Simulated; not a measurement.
# Cs2Li2S4, HSE06: a self-consistent calculation at fixed positions

Program: an electronic-structure code (development build), plane waves with its own PAW datasets. The cell is a known structure type with other elements put in, then strained and with its atoms displaced. It was generated, and needn't be a real material.

## Input

Lengths are in Å, energies in eV and positions fractional. Keys for the starting density, mixing and convergence are left out.

```yaml
crystal:
  lattice:
    - [2.008629, 3.609382, 0.033867]
    - [-1.912008, 3.553597, -0.078684]
    - [0.43802, -0.1007, 15.082665]
  atoms:
    - { symbol: Cs, position: [0.333323, 0.260554, 0.244854] }
    - { symbol: Cs, position: [0.663309, 0.703267, 0.741206] }
    - { symbol: Li, position: [0.952592, 0.081198, 0.009715] }
    - { symbol: Li, position: [0.037646, 0.911391, 0.496137] }
    - { symbol: S, position: [0.317865, 0.367086, 0.599505] }
    - { symbol: S, position: [0.737035, 0.606929, 0.106698] }
    - { symbol: S, position: [0.356791, 0.306228, 0.906544] }
    - { symbol: S, position: [0.666095, 0.652622, 0.411977] }
kpoints:
  mp_grid: { grid: [3, 3, 1], shift: [0, 0, 0] }
magnetization:
  spin_polarized: false
scf:
  occupations: { method: fermi_dirac }
hamiltonian:
  pseudopotentials: { kind: paw }
  xc: hse06
basis:
  ecutwfc: 420
```

## Result

The hybrid ran on the mesh above. Its free energy and density were then corrected to a 5×5×2 mesh, by adding the change that a PBE run showed between the two meshes.

- Free energy: -15371.7462 eV per cell, -1921.4683 eV per atom (its zero depends on the PAW datasets)
- Valence electrons: 48
- k-points at the start of the run: 5
- Spin: not polarised

Electrons near each atom are the smooth valence density's integral over a sphere (radii in Å: Cs 1.40, Li 1.40, S 1.32). The spheres may overlap, only waves up to 11 Å⁻¹ are summed, and the values aren't ionic charges.

| Atom | Electrons |
|---|---|
| Cs 1 | 6.74 |
| Cs 2 | 6.72 |
| Li 3 | 2.66 |
| Li 4 | 2.63 |
| S 5 | 5.07 |
| S 6 | 5.14 |
| S 7 | 4.99 |
| S 8 | 5.02 |

Long-wave Fourier components of the smooth valence density, as its integral over the cell times exp(-iG·r), in electrons:

| h k l | d, Å | Re | Im |
|---|---|---|---|
| 0 0 1 | 15.063 | -0.46 | -0.31 |
| 0 0 2 | 7.531 | -1.87 | -2.07 |
| 0 0 3 | 5.021 | -0.69 | -0.40 |
| 0 0 4 | 3.766 | 1.61 | 2.84 |
| 1 1 0 | 3.580 | -8.68 | -0.46 |
| 1 1 -1 | 3.494 | 0.96 | -1.27 |
| 1 0 0 | 3.476 | -5.49 | 0.68 |
| 1 1 1 | 3.472 | -2.01 | 0.00 |
| 1 0 1 | 3.421 | 0.65 | 0.25 |
| 0 1 0 | 3.395 | -5.60 | -0.84 |
| 1 0 -1 | 3.355 | 0.43 | 2.43 |
| 0 1 -1 | 3.353 | 2.20 | -3.31 |
| 0 1 1 | 3.272 | -1.07 | -3.87 |
| 1 1 -2 | 3.251 | 6.97 | 0.35 |

This state isn't known to be the ground state.
